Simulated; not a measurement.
# Si2Zr2O8, PBEsol: a self-consistent calculation at fixed positions

Program: an electronic-structure code (development build), plane waves with its own PAW datasets. The cell matches entry 9002560 of the Crystallography Open Database, at 1.043 times its volume per atom.

## Input

Lengths are in Å, energies in eV and positions fractional. Keys for the starting density, mixing and convergence are left out.

```yaml
crystal:
  lattice:
    - [-3.36418689, 3.36418689, 3.03641252]
    - [3.36418689, -3.36418689, 3.03641252]
    - [3.36418689, 3.36418689, -3.03641252]
  atoms:
    - { symbol: Si, position: [0.375, 0.625, 0.75] }
    - { symbol: Si, position: [0.625, 0.375, 0.25] }
    - { symbol: Zr, position: [0.875, 0.125, 0.75] }
    - { symbol: Zr, position: [0.125, 0.875, 0.25] }
    - { symbol: O, position: [0.2627, 0.1964, 0.0663] }
    - { symbol: O, position: [0.1964, 0.6301, 0.9337] }
    - { symbol: O, position: [0.6301, 0.1964, 0.4337] }
    - { symbol: O, position: [0.1964, 0.2627, 0.5663] }
    - { symbol: O, position: [0.7373, 0.8036, 0.9337] }
    - { symbol: O, position: [0.8036, 0.7373, 0.4337] }
    - { symbol: O, position: [0.3699, 0.8036, 0.5663] }
    - { symbol: O, position: [0.8036, 0.3699, 0.0663] }
kpoints:
  mp_grid: { grid: [4, 4, 4], shift: [0.5, 0.5, 0.5] }
magnetization:
  spin_polarized: false
scf:
  occupations: { method: fermi_dirac, width: 0.1459 }
  lower_state_search: "off"
hamiltonian:
  pseudopotentials: { kind: paw }
  xc: pbesol
basis:
  ecutwfc: 420
```

## Result

- Free energy: -14004.9885 eV per cell, -1167.0824 eV per atom (its zero depends on the PAW datasets)
- Energy extrapolated to zero smearing: -14004.9885 eV per cell
- Valence electrons: 80
- k-points at the start of the run: 11
- Spin: not polarised

Electrons near each atom are the smooth valence density's integral over a sphere (radii in Å: Si 1.40, Zr 1.40, O 0.95). The spheres may overlap, only waves up to 11 Å⁻¹ are summed, and the values aren't ionic charges.

| Atom | Electrons |
|---|---|
| Si 1 | 6.99 |
| Si 2 | 6.99 |
| Zr 3 | 10.01 |
| Zr 4 | 10.01 |
| O 5 | 5.83 |
| O 6 | 5.83 |
| O 7 | 5.83 |
| O 8 | 5.83 |
| O 9 | 5.83 |
| O 10 | 5.83 |
| O 11 | 5.83 |
| O 12 | 5.83 |

Long-wave Fourier components of the smooth valence density, as its integral over the cell times exp(-iG·r), in electrons:

| h k l | d, Å | Re | Im |
|---|---|---|---|
| 0 1 0 | 4.508 | 7.62 | 0.00 |
| 0 1 -1 | 4.508 | -7.62 | 0.00 |
| 1 0 0 | 4.508 | 7.62 | 0.00 |
| 1 0 -1 | 4.508 | 7.62 | 0.00 |
| 1 -1 1 | 3.364 | -21.7 | 0.00 |
| 1 -1 -1 | 3.364 | 21.7 | 0.00 |
| 0 1 1 | 2.696 | -3.82 | 0.00 |
| 0 1 -2 | 2.696 | 3.82 | 0.00 |
| 1 0 1 | 2.696 | 3.82 | 0.00 |
| 1 0 -2 | 2.696 | 3.82 | 0.00 |
| 1 -2 0 | 2.696 | 3.82 | 0.00 |
| 1 -2 1 | 2.696 | 3.82 | 0.00 |
| 2 -1 0 | 2.696 | 3.82 | 0.00 |
| 2 -1 -1 | 2.696 | -3.82 | 0.00 |

This state isn't known to be the ground state.
